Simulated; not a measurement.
# Ca3In2Cl2O5, a composed functional: a self-consistent calculation at fixed positions

Program: an electronic-structure code (development build), plane waves with its own PAW datasets. The cell is a known structure type with other elements put in, at an estimated volume, with no exact symmetry. It was generated, and needn't be a real material.

## Input

Lengths are in Å, energies in eV and positions fractional. Keys for the starting density, mixing and convergence are left out.

```yaml
crystal:
  lattice:
    - [0.00168935, 3.96453936, 0.00145225]
    - [3.9677106, 0.00168935, 0.00077947]
    - [1.98240799, 1.97884059, -11.68172593]
  atoms:
    - { symbol: Ca, position: [0.480254, 0.519867, 0.008633] }
    - { symbol: Ca, position: [0.345703, 0.375581, 0.331458] }
    - { symbol: Ca, position: [0.690815, 0.650614, 0.651534] }
    - { symbol: In, position: [0.056341, 0.063081, 0.840006] }
    - { symbol: In, position: [0.908712, 0.938271, 0.150592] }
    - { symbol: Cl, position: [0.162555, 0.243008, 0.609632] }
    - { symbol: Cl, position: [0.810634, 0.819691, 0.396165] }
    - { symbol: O, position: [0.565541, 0.076926, 0.826388] }
    - { symbol: O, position: [0.039745, 0.566702, 0.79672] }
    - { symbol: O, position: [0.376753, 0.891956, 0.181682] }
    - { symbol: O, position: [0.946118, 0.379123, 0.196923] }
    - { symbol: O, position: [0.044674, 0.040977, 0.990656] }
kpoints:
  mp_grid: { grid: [5, 5, 2], shift: [0.0, 0.5, 0.0] }
magnetization:
  spin_polarized: false
scf:
  occupations: { method: fermi_dirac, width: 0.0153 }
  lower_state_search: "off"
hamiltonian:
  pseudopotentials: { kind: paw }
  xc: { exchange: slater, correlation: lyp }
basis:
  ecutwfc: 420
```

## Result

- Free energy: -20859.1308 eV per cell, -1738.2609 eV per atom (its zero depends on the PAW datasets)
- Energy extrapolated to zero smearing: -20859.1308 eV per cell
- Valence electrons: 100
- k-points at the start of the run: 26
- Spin: not polarised

Electrons near each atom are the smooth valence density's integral over a sphere (radii in Å: Ca 1.40, In 1.40, Cl 1.28, O 0.95). The spheres may overlap, only waves up to 11 Å⁻¹ are summed, and the values aren't ionic charges.

| Atom | Electrons |
|---|---|
| Ca 1 | 8.32 |
| Ca 2 | 8.43 |
| Ca 3 | 8.49 |
| In 4 | 12.71 |
| In 5 | 12.49 |
| Cl 6 | 6.25 |
| Cl 7 | 6.21 |
| O 8 | 5.68 |
| O 9 | 5.66 |
| O 10 | 5.68 |
| O 11 | 5.67 |
| O 12 | 5.85 |

Long-wave Fourier components of the smooth valence density, as its integral over the cell times exp(-iG·r), in electrons:

| h k l | d, Å | Re | Im |
|---|---|---|---|
| 0 0 1 | 11.683 | 17.6 | -0.10 |
| 0 0 2 | 5.841 | -15.0 | -1.49 |
| 0 1 0 | 3.912 | 8.60 | -0.83 |
| 0 1 1 | 3.912 | 14.3 | -1.06 |
| 1 0 0 | 3.909 | 13.8 | -0.51 |
| 1 0 1 | 3.908 | 6.17 | 0.10 |
| 0 0 3 | 3.894 | -7.37 | 0.43 |
| 0 1 -1 | 3.536 | 9.20 | -1.45 |
| 0 1 2 | 3.535 | 6.46 | 3.51 |
| 1 0 -1 | 3.534 | 6.94 | -5.24 |
| 1 0 2 | 3.532 | 0.78 | -1.57 |
| 0 1 -2 | 3.025 | -8.89 | -1.34 |
| 1 0 -2 | 3.024 | -12.4 | 0.64 |
| 0 1 3 | 3.024 | -14.3 | -0.37 |

This state isn't known to be the ground state.
